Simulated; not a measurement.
# Sn4Co2, a composed functional: a self-consistent calculation at fixed positions

Program: an electronic-structure code (development build), plane waves with its own PAW datasets. The cell is a known structure type with other elements put in, at an estimated volume. It was generated, and needn't be a real material.

## Input

Lengths are in Å, energies in eV and positions fractional. Keys for the starting density, mixing and convergence are left out.

```yaml
crystal:
  lattice:
    - [0.0, 0.0, 5.226977]
    - [3.207821, -3.207821, 2.613489]
    - [3.207821, 3.207821, -2.613489]
  atoms:
    - { symbol: Sn, position: [0.66, 0.5, 0.82] }
    - { symbol: Sn, position: [0.16, 0.18, 0.5] }
    - { symbol: Sn, position: [0.34, 0.5, 0.18] }
    - { symbol: Sn, position: [0.84, 0.82, 0.5] }
    - { symbol: Co, position: [0.25, 0.0, 0.0] }
    - { symbol: Co, position: [0.75, 0.0, 0.0] }
kpoints:
  mp_grid: { grid: [5, 4, 4], shift: [0.0, 0.5, 0.5] }
magnetization:
  spin_polarized: false
scf:
  occupations: { method: gaussian, width: 0.2873 }
  lower_state_search: "off"
hamiltonian:
  pseudopotentials: { kind: paw }
  xc: { exchange: rpbe, correlation: lyp }
basis:
  ecutwfc: 420
```

## Result

- Free energy: -34377.5380 eV per cell, -5729.5897 eV per atom (its zero depends on the PAW datasets)
- Energy extrapolated to zero smearing: -34377.4740 eV per cell
- Valence electrons: 90
- k-points at the start of the run: 26
- Spin: not polarised

Electrons near each atom are the smooth valence density's integral over a sphere (radii in Å: Sn 1.40, Co 1.39). The spheres may overlap, only waves up to 11 Å⁻¹ are summed, and the values aren't ionic charges.

| Atom | Electrons |
|---|---|
| Sn 1 | 12.35 |
| Sn 2 | 12.35 |
| Sn 3 | 12.35 |
| Sn 4 | 12.35 |
| Co 5 | 16.77 |
| Co 6 | 16.77 |

Long-wave Fourier components of the smooth valence density, as its integral over the cell times exp(-iG·r), in electrons:

| h k l | d, Å | Re | Im |
|---|---|---|---|
| 0 0 1 | 4.537 | 17.3 | 0.00 |
| 0 1 0 | 4.537 | 17.3 | 0.00 |
| 0 1 1 | 3.208 | 11.6 | 0.00 |
| 0 1 -1 | 3.208 | 11.6 | 0.00 |
| 2 1 -1 | 2.614 | 5.26 | 0.00 |
| 1 0 -2 | 2.515 | 21.1 | 0.00 |
| 1 1 1 | 2.515 | 21.1 | 0.00 |
| 1 1 -2 | 2.515 | -21.1 | 0.00 |
| 1 2 0 | 2.515 | -21.1 | 0.00 |
| 1 2 -1 | 2.515 | 21.1 | 0.00 |
| 1 0 1 | 2.515 | -21.1 | 0.00 |
| 1 -1 0 | 2.515 | 21.1 | 0.00 |
| 1 -1 -1 | 2.515 | -21.1 | 0.00 |
| 0 0 2 | 2.268 | 25.6 | 0.00 |

This state isn't known to be the ground state.
